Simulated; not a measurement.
# Yb4B8, r2SCAN: a self-consistent calculation at fixed positions

Program: an electronic-structure code (development build), plane waves with its own PAW datasets. The cell is a slab in vacuum. It was generated, and needn't be a real material.

## Input

Lengths are in Å, energies in eV and positions fractional. Keys for the starting density, mixing and convergence are left out.

```yaml
crystal:
  lattice:
    - [3.231727, 0.0, 0.0]
    - [1.618613, 2.797894, 0.0]
    - [0.0, 0.0, 29.99417109]
  atoms:
    - { symbol: Yb, position: [0.002421, 0.00352, 0.34569092] }
    - { symbol: Yb, position: [0.997414, 0.995897, 0.46866126] }
    - { symbol: Yb, position: [0.980759, 0.016233, 0.5934947] }
    - { symbol: Yb, position: [0.988392, 0.005639, 0.71661161] }
    - { symbol: B, position: [0.346161, 0.314633, 0.2833884] }
    - { symbol: B, position: [0.346442, 0.347699, 0.40644056] }
    - { symbol: B, position: [0.332744, 0.318528, 0.53126321] }
    - { symbol: B, position: [0.330677, 0.336788, 0.65524333] }
    - { symbol: B, position: [0.665385, 0.669354, 0.283499] }
    - { symbol: B, position: [0.664115, 0.685005, 0.40730377] }
    - { symbol: B, position: [0.664872, 0.663691, 0.53012754] }
    - { symbol: B, position: [0.647843, 0.692967, 0.65525682] }
kpoints:
  mp_grid: { grid: [6, 6, 1], shift: [0.0, 0.0, 0.0] }
magnetization:
  spin_polarized: false
scf:
  occupations: { method: fermi_dirac, width: 0.0704 }
  lower_state_search: standard
hamiltonian:
  pseudopotentials: { kind: paw }
  xc: r2scan
efield:
  axis: 3
  dipole_correction: true
basis:
  ecutwfc: 500
```

## Result

- Free energy: -56478.3934 eV per cell, -4706.5328 eV per atom (its zero depends on the PAW datasets)
- Energy extrapolated to zero smearing: -56478.2505 eV per cell
- Valence electrons: 120
- k-points at the start of the run: 20
- Spin: not polarised

Electrons near each atom are the smooth valence density's integral over a sphere (radii in Å: Yb 1.40, B 1.15). The spheres may overlap, only waves up to 11 Å⁻¹ are summed, and the values aren't ionic charges.

| Atom | Electrons |
|---|---|
| Yb 1 | 22.36 |
| Yb 2 | 22.35 |
| Yb 3 | 22.34 |
| Yb 4 | 22.27 |
| B 5 | 2.83 |
| B 6 | 3.09 |
| B 7 | 3.06 |
| B 8 | 3.09 |
| B 9 | 2.83 |
| B 10 | 3.08 |
| B 11 | 3.06 |
| B 12 | 3.09 |

Long-wave Fourier components of the smooth valence density, as its integral over the cell times exp(-iG·r), in electrons:

| h k l | d, Å | Re | Im |
|---|---|---|---|
| 0 0 1 | 29.994 | -77.2 | 9.18 |
| 0 0 2 | 14.997 | 1.07 | -0.22 |
| 0 0 3 | 9.998 | 26.3 | -10.8 |
| 0 0 4 | 7.498 | -1.86 | 1.46 |
| 0 0 5 | 5.999 | -15.4 | 13.9 |
| 0 0 6 | 4.999 | 1.30 | -1.80 |
| 0 0 7 | 4.285 | 11.7 | -36.3 |
| 0 0 8 | 3.749 | -0.96 | 58.8 |
| 0 0 9 | 3.333 | -10.9 | -39.4 |
| 0 0 10 | 2.999 | 1.77 | 2.43 |
| 1 1 0 | 2.800 | 57.7 | 1.06 |
| 0 1 0 | 2.798 | 58.2 | -1.98 |
| 1 0 0 | 2.797 | 57.3 | 3.05 |
| 1 1 1 | 2.788 | -38.2 | 7.72 |

This state isn't known to be the ground state.
